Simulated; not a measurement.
# Fe2Ni4S8, r2SCAN: a self-consistent calculation at fixed positions

Program: an electronic-structure code (development build), plane waves with its own PAW datasets. The cell is strained, with displaced atoms. It was generated, and needn't be a real material.

## Input

Lengths are in Å, energies in eV and positions fractional. Keys for the starting density, mixing and convergence are left out.

```yaml
crystal:
  lattice:
    - [-0.017151, 4.761449, 4.743675]
    - [4.743428, 0.000442, 4.726082]
    - [4.760603, 4.761031, -0.016734]
  atoms:
    - { symbol: Fe, position: [0.122374, 0.124816, 0.120611] }
    - { symbol: Fe, position: [0.880956, 0.871699, 0.866155] }
    - { symbol: Ni, position: [0.495901, 0.500876, 0.516651] }
    - { symbol: Ni, position: [0.997679, 0.490525, 0.504449] }
    - { symbol: Ni, position: [0.499056, 0.494056, 0.010123] }
    - { symbol: Ni, position: [0.501074, 0.005294, 0.481551] }
    - { symbol: S, position: [0.269718, 0.264616, 0.241313] }
    - { symbol: S, position: [0.283046, 0.739835, 0.737142] }
    - { symbol: S, position: [0.249972, 0.264586, 0.734432] }
    - { symbol: S, position: [0.745108, 0.280225, 0.741947] }
    - { symbol: S, position: [0.722534, 0.259773, 0.263282] }
    - { symbol: S, position: [0.73511, 0.731945, 0.757565] }
    - { symbol: S, position: [0.258, 0.722296, 0.264886] }
    - { symbol: S, position: [0.740182, 0.73893, 0.285242] }
kpoints:
  mp_grid: { grid: [3, 4, 3], shift: [0.0, 0.0, 0.5] }
magnetization:
  spin_polarized: false
scf:
  occupations: { method: fermi_dirac }
  lower_state_search: "off"
hamiltonian:
  pseudopotentials: { kind: paw }
  xc: r2scan
basis:
  ecutwfc: 500
```

## Result

- Free energy: -39604.3755 eV per cell, -2828.8840 eV per atom (its zero depends on the PAW datasets)
- Energy extrapolated to zero smearing: -39604.2352 eV per cell
- Valence electrons: 152
- k-points at the start of the run: 19
- Spin: not polarised

Electrons near each atom are the smooth valence density's integral over a sphere (radii in Å: Fe 1.40, Ni 1.38, S 1.32). The spheres may overlap, only waves up to 11 Å⁻¹ are summed, and the values aren't ionic charges.

| Atom | Electrons |
|---|---|
| Fe 1 | 16.05 |
| Fe 2 | 15.90 |
| Ni 3 | 18.14 |
| Ni 4 | 18.07 |
| Ni 5 | 18.20 |
| Ni 6 | 18.04 |
| S 7 | 5.53 |
| S 8 | 5.52 |
| S 9 | 5.49 |
| S 10 | 5.52 |
| S 11 | 5.49 |
| S 12 | 5.47 |
| S 13 | 5.45 |
| S 14 | 5.48 |

Long-wave Fourier components of the smooth valence density, as its integral over the cell times exp(-iG·r), in electrons:

| h k l | d, Å | Re | Im |
|---|---|---|---|
| 1 0 0 | 5.504 | -15.4 | -0.35 |
| 0 0 1 | 5.503 | -15.1 | 0.17 |
| 1 1 1 | 5.478 | 15.5 | 2.12 |
| 0 1 0 | 5.477 | -16.6 | -1.80 |
| 1 0 1 | 4.761 | 0.19 | 1.56 |
| 0 1 1 | 4.761 | -0.70 | -3.17 |
| 1 1 0 | 4.743 | 0.58 | 0.04 |
| 1 0 -1 | 3.372 | 24.2 | -3.29 |
| 1 1 2 | 3.366 | -24.3 | -9.07 |
| 1 -1 0 | 3.366 | 24.5 | -0.04 |
| 2 1 1 | 3.361 | -24.5 | -1.47 |
| 0 1 -1 | 3.360 | 24.6 | 2.26 |
| 1 2 1 | 3.348 | -24.4 | -3.52 |
| 1 -1 -1 | 2.876 | 42.2 | -3.84 |

This state isn't known to be the ground state.
